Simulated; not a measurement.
# Lu2P2O8, r2SCAN: a self-consistent calculation at fixed positions

Program: an electronic-structure code (development build), plane waves with its own PAW datasets. The cell is a slab in vacuum. It was generated, and needn't be a real material.

## Input

Lengths are in Å, energies in eV and positions fractional. Keys for the starting density, mixing and convergence are left out.

```yaml
crystal:
  lattice:
    - [5.455891, 0.0, 0.0]
    - [2.45982, -5.019644, 0.0]
    - [0.0, 0.0, 20.73902484]
  atoms:
    - { symbol: Lu, position: [0.923883, 0.82681, 0.41097339] }
    - { symbol: Lu, position: [0.430945, 0.834413, 0.52131361] }
    - { symbol: P, position: [0.932129, 0.328398, 0.51810239] }
    - { symbol: P, position: [0.428874, 0.329451, 0.40985534] }
    - { symbol: O, position: [0.872334, 0.577299, 0.4794064] }
    - { symbol: O, position: [0.69048, 0.89659, 0.58989416] }
    - { symbol: O, position: [0.689571, 0.393829, 0.56128749] }
    - { symbol: O, position: [0.366452, 0.572876, 0.44739794] }
    - { symbol: O, position: [0.500372, 0.074954, 0.44901853] }
    - { symbol: O, position: [0.002766, 0.066871, 0.48028393] }
    - { symbol: O, position: [0.182338, 0.744863, 0.59014466] }
    - { symbol: O, position: [0.186191, 0.24591, 0.55758448] }
kpoints:
  mp_grid: { grid: [4, 4, 1], shift: [0.0, 0.0, 0.0] }
magnetization:
  spin_polarized: false
scf:
  occupations: { method: fermi_dirac, width: 0.0476 }
  lower_state_search: "off"
hamiltonian:
  pseudopotentials: { kind: paw }
  xc: r2scan
efield:
  axis: 3
  dipole_correction: true
basis:
  ecutwfc: 500
```

## Result

- Free energy: -35552.5744 eV per cell, -2962.7145 eV per atom (its zero depends on the PAW datasets)
- Energy extrapolated to zero smearing: -35552.5360 eV per cell
- Valence electrons: 108
- k-points at the start of the run: 10
- Spin: not polarised

Electrons near each atom are the smooth valence density's integral over a sphere (radii in Å: Lu 1.40, P 1.39, O 0.95). The spheres may overlap, only waves up to 11 Å⁻¹ are summed, and the values aren't ionic charges.

| Atom | Electrons |
|---|---|
| Lu 1 | 22.99 |
| Lu 2 | 23.25 |
| P 3 | 10.31 |
| P 4 | 7.36 |
| O 5 | 6.02 |
| O 6 | 5.25 |
| O 7 | 5.86 |
| O 8 | 6.00 |
| O 9 | 5.97 |
| O 10 | 5.98 |
| O 11 | 5.24 |
| O 12 | 5.92 |

Long-wave Fourier components of the smooth valence density, as its integral over the cell times exp(-iG·r), in electrons:

| h k l | d, Å | Re | Im |
|---|---|---|---|
| 0 0 1 | 20.739 | -98.7 | -6.18 |
| 0 0 2 | 10.370 | 74.1 | 9.46 |
| 0 0 3 | 6.913 | -42.2 | -8.44 |
| 0 0 4 | 5.185 | 12.3 | 3.72 |
| 0 1 0 | 5.020 | 17.4 | 31.0 |
| 1 0 0 | 4.899 | -0.10 | 0.58 |
| 0 1 1 | 4.879 | -11.1 | -30.0 |
| 0 1 -1 | 4.879 | -20.3 | -25.4 |
| 1 0 1 | 4.768 | 6.24 | -8.09 |
| 1 0 -1 | 4.768 | -2.44 | 8.98 |
| 1 1 0 | 4.685 | -2.00 | 1.00 |
| 1 1 1 | 4.570 | 17.7 | 2.78 |
| 1 1 -1 | 4.570 | -13.5 | 3.45 |
| 0 1 2 | 4.518 | 3.41 | 22.8 |

This state isn't known to be the ground state.
